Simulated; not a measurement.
# Rh4V4, PBE: a self-consistent calculation at fixed positions

Program: an electronic-structure code (development build), plane waves with its own PAW datasets. The cell is strained, with displaced atoms. It was generated, and needn't be a real material.

## Input

Lengths are in Å, energies in eV and positions fractional. Keys for the starting density, mixing and convergence are left out.

```yaml
crystal:
  lattice:
    - [5.62308, 0.019634, -0.043532]
    - [0.019634, 5.230556, -0.101383]
    - [-0.028464, -0.066292, 3.671437]
  atoms:
    - { symbol: Rh, position: [0.042198, 0.985609, 0.041561] }
    - { symbol: Rh, position: [0.020547, 0.482072, 0.012585] }
    - { symbol: Rh, position: [0.504354, 0.983984, 0.916245] }
    - { symbol: Rh, position: [0.484039, 0.48819, 0.057412] }
    - { symbol: V, position: [0.22384, 0.254976, 0.489662] }
    - { symbol: V, position: [0.256765, 0.76058, 0.504854] }
    - { symbol: V, position: [0.75447, 0.230689, 0.569063] }
    - { symbol: V, position: [0.78008, 0.730431, 0.464558] }
kpoints:
  mp_grid: { grid: [3, 4, 5], shift: [0.5, 0.5, 0.5] }
magnetization:
  spin_polarized: false
scf:
  occupations: { method: fermi_dirac }
  lower_state_search: "off"
hamiltonian:
  pseudopotentials: { kind: paw }
  xc: pbe
basis:
  ecutwfc: 420
```

## Result

- Free energy: -37262.5751 eV per cell, -4657.8219 eV per atom (its zero depends on the PAW datasets)
- Energy extrapolated to zero smearing: -37262.4265 eV per cell
- Valence electrons: 120
- k-points at the start of the run: 30
- Spin: not polarised

Electrons near each atom are the smooth valence density's integral over a sphere (radii in Å: Rh 1.40, V 1.40). The spheres may overlap, only waves up to 11 Å⁻¹ are summed, and the values aren't ionic charges.

| Atom | Electrons |
|---|---|
| Rh 1 | 16.73 |
| Rh 2 | 16.72 |
| Rh 3 | 16.63 |
| Rh 4 | 16.54 |
| V 5 | 12.75 |
| V 6 | 12.76 |
| V 7 | 12.47 |
| V 8 | 12.43 |

Long-wave Fourier components of the smooth valence density, as the integral over the cell of the density times exp(-iG·r), in electrons:

| h k l | d, Å | Re | Im |
|---|---|---|---|
| 1 0 0 | 5.622 | 3.24 | -6.90 |
| 0 1 0 | 5.228 | 0.37 | 0.04 |
| 1 1 0 | 3.842 | -0.33 | -1.53 |
| 1 -1 0 | 3.816 | -0.86 | 0.70 |
| 0 0 1 | 3.669 | 9.61 | -0.77 |
| 1 0 -1 | 3.095 | 1.98 | 1.73 |
| 0 1 -1 | 3.057 | -5.21 | -8.70 |
| 1 0 1 | 3.051 | -4.83 | -9.45 |
| 0 1 1 | 2.952 | 2.47 | 7.19 |
| 2 0 0 | 2.811 | 7.78 | -4.77 |
| 1 1 -1 | 2.705 | 0.33 | 4.56 |
| 1 -1 1 | 2.667 | -2.04 | -15.0 |
| 1 -1 -1 | 2.623 | 2.16 | 15.4 |
| 0 2 0 | 2.614 | 7.68 | 4.94 |

This state isn't known to be the ground state.
